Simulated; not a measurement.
# Ge4N8, PBEsol with spin-orbit coupling: a self-consistent calculation at fixed positions

Program: an electronic-structure code (development build), plane waves with its own PAW datasets. The cell is a known structure type with other elements put in, at an estimated volume. It was generated, and needn't be a real material.

## Input

Lengths are in Å, energies in eV and positions fractional. Keys for the starting density, mixing and convergence are left out.

```yaml
crystal:
  lattice:
    - [4.24537, 0.0, 0.0]
    - [0.0, 4.24537, 0.0]
    - [0.0, 0.0, 4.24537]
  atoms:
    - { symbol: Ge, position: [0.5, 0.5, 0.5] }
    - { symbol: Ge, position: [0.0, 0.5, 0.0] }
    - { symbol: Ge, position: [0.0, 0.0, 0.5] }
    - { symbol: Ge, position: [0.5, 0.0, 0.0] }
    - { symbol: "N", position: [0.5982, 0.4018, 0.9018] }
    - { symbol: "N", position: [0.9018, 0.5982, 0.4018] }
    - { symbol: "N", position: [0.0982, 0.0982, 0.0982] }
    - { symbol: "N", position: [0.4018, 0.9018, 0.5982] }
    - { symbol: "N", position: [0.4018, 0.5982, 0.0982] }
    - { symbol: "N", position: [0.0982, 0.4018, 0.5982] }
    - { symbol: "N", position: [0.9018, 0.9018, 0.9018] }
    - { symbol: "N", position: [0.5982, 0.0982, 0.4018] }
kpoints:
  mp_grid: { grid: [4, 4, 4], shift: [0.5, 0.5, 0.5] }
magnetization:
  noncollinear: true
  spin_orbit: true
scf:
  occupations: { method: fermi_dirac }
hamiltonian:
  pseudopotentials: { kind: paw_fr }
  xc: pbesol
basis:
  ecutwfc: 420
```

## Result

- Free energy: -20031.1811 eV per cell, -1669.2651 eV per atom (its zero depends on the PAW datasets)
- Energy extrapolated to zero smearing: -20031.1811 eV per cell
- Valence electrons: 96
- k-points at the start of the run: 4
- Spin: spinor wavefunctions, with every site's spin moment under 0.01 μB

Electrons near each atom are the smooth valence density's integral over a sphere (radii in Å: Ge 1.40, N 1.02). The spheres may overlap, only waves up to 11 Å⁻¹ are summed, and the values aren't ionic charges.

| Atom | Electrons |
|---|---|
| Ge 1 | 16.11 |
| Ge 2 | 16.11 |
| Ge 3 | 16.11 |
| Ge 4 | 16.11 |
| N 5 | 5.68 |
| N 6 | 5.68 |
| N 7 | 5.68 |
| N 8 | 5.68 |
| N 9 | 5.68 |
| N 10 | 5.68 |
| N 11 | 5.68 |
| N 12 | 5.68 |

Long-wave Fourier components of the smooth valence density, as its integral over the cell times exp(-iG·r), in electrons:

| h k l | d, Å | Re | Im |
|---|---|---|---|
| 1 1 1 | 2.451 | -22.3 | 0.00 |
| 1 1 -1 | 2.451 | -22.3 | 0.00 |
| 1 -1 1 | 2.451 | -22.3 | 0.00 |
| 1 -1 -1 | 2.451 | -22.3 | 0.00 |
| 0 0 2 | 2.123 | 36.7 | 0.00 |
| 0 2 0 | 2.123 | 36.7 | 0.00 |
| 2 0 0 | 2.123 | 36.7 | 0.00 |
| 0 2 1 | 1.899 | -8.84 | 0.00 |
| 0 2 -1 | 1.899 | 8.84 | 0.00 |
| 1 0 2 | 1.899 | -8.84 | 0.00 |
| 1 0 -2 | 1.899 | 8.84 | 0.00 |
| 2 1 0 | 1.899 | -8.84 | 0.00 |
| 2 -1 0 | 1.899 | 8.84 | 0.00 |
| 1 1 2 | 1.733 | -6.09 | 0.00 |

This state isn't known to be the ground state.
